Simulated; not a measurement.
# K2In2Te4, PBE: a self-consistent calculation at fixed positions

Program: an electronic-structure code (development build), plane waves with its own PAW datasets. The cell is strained, with displaced atoms. It was generated, and needn't be a real material.

## Input

Lengths are in Å, energies in eV and positions fractional. Keys for the starting density, mixing and convergence are left out.

```yaml
crystal:
  lattice:
    - [-4.018151, 4.20941, 3.538839]
    - [4.117968, -4.140935, 3.575692]
    - [4.114365, 4.237148, -3.45832]
  atoms:
    - { symbol: K, position: [0.339377, 0.313985, 0.090765] }
    - { symbol: K, position: [0.747356, 0.769304, 0.034844] }
    - { symbol: In, position: [0.70718, 0.236617, 0.475723] }
    - { symbol: In, position: [0.242884, 0.778845, 0.507081] }
    - { symbol: Te, position: [0.173573, 0.357366, 0.467229] }
    - { symbol: Te, position: [0.315345, 0.803231, 0.088946] }
    - { symbol: Te, position: [0.8533, 0.678047, 0.529543] }
    - { symbol: Te, position: [0.618335, 0.092183, 0.826388] }
kpoints:
  mp_grid: { grid: [4, 4, 3], shift: [0.5, 0.5, 0.0] }
magnetization:
  spin_polarized: false
scf:
  occupations: { method: fermi_dirac, width: 0.0113 }
  lower_state_search: "off"
hamiltonian:
  pseudopotentials: { kind: paw }
  xc: pbe
basis:
  ecutwfc: 420
```

## Result

- Free energy: -42193.3074 eV per cell, -5274.1634 eV per atom (its zero depends on the PAW datasets)
- Energy extrapolated to zero smearing: -42193.3074 eV per cell
- Valence electrons: 108
- k-points at the start of the run: 24
- Spin: not polarised

Electrons near each atom are the smooth valence density's integral over a sphere (radii in Å: K 1.40, In 1.40, Te 1.40). The spheres may overlap, only waves up to 11 Å⁻¹ are summed, and the values aren't ionic charges.

| Atom | Electrons |
|---|---|
| K 1 | 7.91 |
| K 2 | 7.88 |
| In 3 | 11.50 |
| In 4 | 11.88 |
| Te 5 | 14.25 |
| Te 6 | 14.16 |
| Te 7 | 14.36 |
| Te 8 | 14.32 |

Long-wave Fourier components of the smooth valence density, as the integral over the cell of the density times exp(-iG·r), in electrons:

| h k l | d, Å | Re | Im |
|---|---|---|---|
| 0 0 1 | 5.961 | -17.3 | -2.24 |
| 1 -1 0 | 5.827 | -22.1 | -0.95 |
| 1 0 0 | 5.490 | -7.27 | -3.74 |
| 0 1 0 | 5.456 | 2.24 | 7.26 |
| 0 1 -1 | 5.390 | 13.7 | -2.33 |
| 1 0 -1 | 5.308 | -5.39 | 0.45 |
| 1 -1 1 | 4.222 | 6.84 | -2.69 |
| 1 -1 -1 | 4.114 | 1.93 | 13.0 |
| 1 1 -1 | 3.556 | 11.6 | 1.49 |
| 1 0 1 | 3.388 | -33.2 | -4.59 |
| 0 1 1 | 3.351 | 18.0 | 12.9 |
| 0 1 -2 | 3.305 | -32.3 | 6.98 |
| 2 -1 0 | 3.303 | 28.2 | 1.62 |
| 1 -2 1 | 3.293 | 24.4 | 2.34 |

This state isn't known to be the ground state.
